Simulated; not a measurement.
# GdInAu2, a composed functional: a self-consistent calculation at fixed positions

Program: an electronic-structure code (development build), plane waves with its own PAW datasets. The cell matches entry 1510413 of the Crystallography Open Database, at 0.971 times its volume per atom.

## Input

Lengths are in Å, energies in eV and positions fractional. Keys for the starting density, mixing and convergence are left out.

```yaml
crystal:
  lattice:
    - [0.0, 3.43638473, 3.43638473]
    - [3.43638473, 0.0, 3.43638473]
    - [3.43638473, 3.43638473, 0.0]
  atoms:
    - { symbol: Gd, position: [0.5, 0.5, 0.5] }
    - { symbol: In, position: [0.0, 0.0, 0.0] }
    - { symbol: Au, position: [0.25, 0.25, 0.25] }
    - { symbol: Au, position: [0.75, 0.75, 0.75] }
kpoints:
  mp_grid: { grid: [5, 5, 5], shift: [0.0, 0.0, 0.0] }
magnetization:
  spin_polarized: false
scf:
  occupations: { method: fermi_dirac }
  lower_state_search: "off"
hamiltonian:
  pseudopotentials: { kind: paw }
  xc: { exchange: { rpw86: 0.39, rpbe: 0.61 }, correlation: pbe }
basis:
  ecutwfc: 420
```

## Result

- Free energy: -41358.7910 eV per cell, -10339.6978 eV per atom (its zero depends on the PAW datasets)
- Energy extrapolated to zero smearing: -41358.4133 eV per cell
- Valence electrons: 69
- k-points at the start of the run: 10
- Spin: not polarised

Electrons near each atom are the smooth valence density's integral over a sphere (radii in Å: Gd 1.40, In 1.40, Au 1.40). The spheres may overlap, only waves up to 11 Å⁻¹ are summed, and the values aren't ionic charges.

| Atom | Electrons |
|---|---|
| Gd 1 | 15.96 |
| In 2 | 11.50 |
| Au 3 | 17.93 |
| Au 4 | 17.93 |

Long-wave Fourier components of the smooth valence density, as its integral over the cell times exp(-iG·r), in electrons:

| h k l | d, Å | Re | Im |
|---|---|---|---|
| 1 1 1 | 3.968 | -3.58 | 0.00 |
| 0 1 0 | 3.968 | -3.58 | 0.00 |
| 1 0 0 | 3.968 | -3.58 | 0.00 |
| 0 0 1 | 3.968 | -3.58 | 0.00 |
| 0 1 1 | 3.436 | -5.99 | 0.00 |
| 1 0 1 | 3.436 | -5.99 | 0.00 |
| 1 1 0 | 3.436 | -5.99 | 0.00 |
| 0 1 -1 | 2.430 | 33.3 | 0.00 |
| 1 0 -1 | 2.430 | 33.3 | 0.00 |
| 1 1 2 | 2.430 | 33.3 | 0.00 |
| 1 2 1 | 2.430 | 33.3 | 0.00 |
| 1 -1 0 | 2.430 | 33.3 | 0.00 |
| 2 1 1 | 2.430 | 33.3 | 0.00 |
| 0 1 2 | 2.072 | -1.98 | 0.00 |

This state isn't known to be the ground state.
